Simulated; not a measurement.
# Gd4Pt4Si8B, a composed functional: a self-consistent calculation at fixed positions

Program: an electronic-structure code (development build), plane waves with its own PAW datasets. The cell is a crystal's, with a point defect. It was generated, and needn't be a real material.

## Input

Lengths are in Å, energies in eV and positions fractional. Keys for the starting density, mixing and convergence are left out.

```yaml
crystal:
  lattice:
    - [4.206644, -0.051667, -0.013475]
    - [2.204042, -8.480122, 0.044235]
    - [0.026635, 0.051686, -8.251911]
  atoms:
    - { symbol: Gd, position: [0.109128, 0.786565, 0.375116] }
    - { symbol: Gd, position: [0.098885, 0.785931, 0.875704] }
    - { symbol: Gd, position: [0.896945, 0.210952, 0.125269] }
    - { symbol: Gd, position: [0.890912, 0.21844, 0.622241] }
    - { symbol: Pt, position: [0.315133, 0.366216, 0.37432] }
    - { symbol: Pt, position: [0.318249, 0.368105, 0.872197] }
    - { symbol: Pt, position: [0.686225, 0.633449, 0.126798] }
    - { symbol: Pt, position: [0.679545, 0.633724, 0.626316] }
    - { symbol: Si, position: [0.750886, 0.500367, 0.373211] }
    - { symbol: Si, position: [0.752424, 0.502994, 0.878146] }
    - { symbol: Si, position: [0.250854, 0.497041, 0.122655] }
    - { symbol: Si, position: [0.245854, 0.497043, 0.621194] }
    - { symbol: Si, position: [0.45627, 0.08469, 0.37455] }
    - { symbol: Si, position: [0.457168, 0.085792, 0.872952] }
    - { symbol: Si, position: [0.550407, 0.913187, 0.124288] }
    - { symbol: Si, position: [0.530764, 0.918558, 0.624875] }
    - { symbol: B, position: [0.826076, 0.058074, 0.881125] }
kpoints:
  mp_grid: { grid: [5, 2, 2], shift: [0.0, 0.0, 0.5] }
magnetization:
  spin_polarized: false
scf:
  occupations: { method: fermi_dirac }
  lower_state_search: "off"
hamiltonian:
  pseudopotentials: { kind: paw }
  xc: { exchange: { rpbe: 0.24, pbe: 0.76 }, correlation: pbesol }
basis:
  ecutwfc: 420
```

## Result

- Free energy: -92804.2980 eV per cell, -5459.0764 eV per atom (its zero depends on the PAW datasets)
- Energy extrapolated to zero smearing: -92802.6717 eV per cell
- Valence electrons: 179
- k-points at the start of the run: 10
- Spin: not polarised

Electrons near each atom are the smooth valence density's integral over a sphere (radii in Å: Gd 1.40, Pt 1.40, Si 1.40, B 1.15). The spheres may overlap, only waves up to 11 Å⁻¹ are summed, and the values aren't ionic charges.

| Atom | Electrons |
|---|---|
| Gd 1 | 15.86 |
| Gd 2 | 15.96 |
| Gd 3 | 15.93 |
| Gd 4 | 15.91 |
| Pt 5 | 17.53 |
| Pt 6 | 17.52 |
| Pt 7 | 17.54 |
| Pt 8 | 17.48 |
| Si 9 | 4.02 |
| Si 10 | 4.02 |
| Si 11 | 4.01 |
| Si 12 | 4.04 |
| Si 13 | 3.47 |
| Si 14 | 4.36 |
| Si 15 | 3.45 |
| Si 16 | 3.43 |
| B 17 | 3.32 |

Long-wave Fourier components of the smooth valence density, as its integral over the cell times exp(-iG·r), in electrons:

| h k l | d, Å | Re | Im |
|---|---|---|---|
| 0 1 0 | 8.452 | -29.5 | -1.02 |
| 0 0 1 | 8.251 | 1.67 | 1.66 |
| 0 1 -1 | 5.941 | 1.46 | -1.03 |
| 0 1 1 | 5.868 | 2.69 | 0.95 |
| 0 2 0 | 4.226 | -39.5 | -1.08 |
| 0 0 2 | 4.126 | -0.26 | 2.10 |
| 1 1 0 | 4.105 | 12.1 | 1.53 |
| 1 0 0 | 4.058 | 12.4 | 2.04 |
| 0 2 -1 | 3.780 | 1.65 | -2.75 |
| 0 2 1 | 3.743 | 1.76 | -0.78 |
| 0 1 -2 | 3.726 | 6.60 | -2.11 |
| 0 1 2 | 3.689 | -5.05 | 1.63 |
| 1 1 1 | 3.680 | -0.79 | 2.78 |
| 1 1 -1 | 3.670 | 2.05 | 0.95 |

This state isn't known to be the ground state.
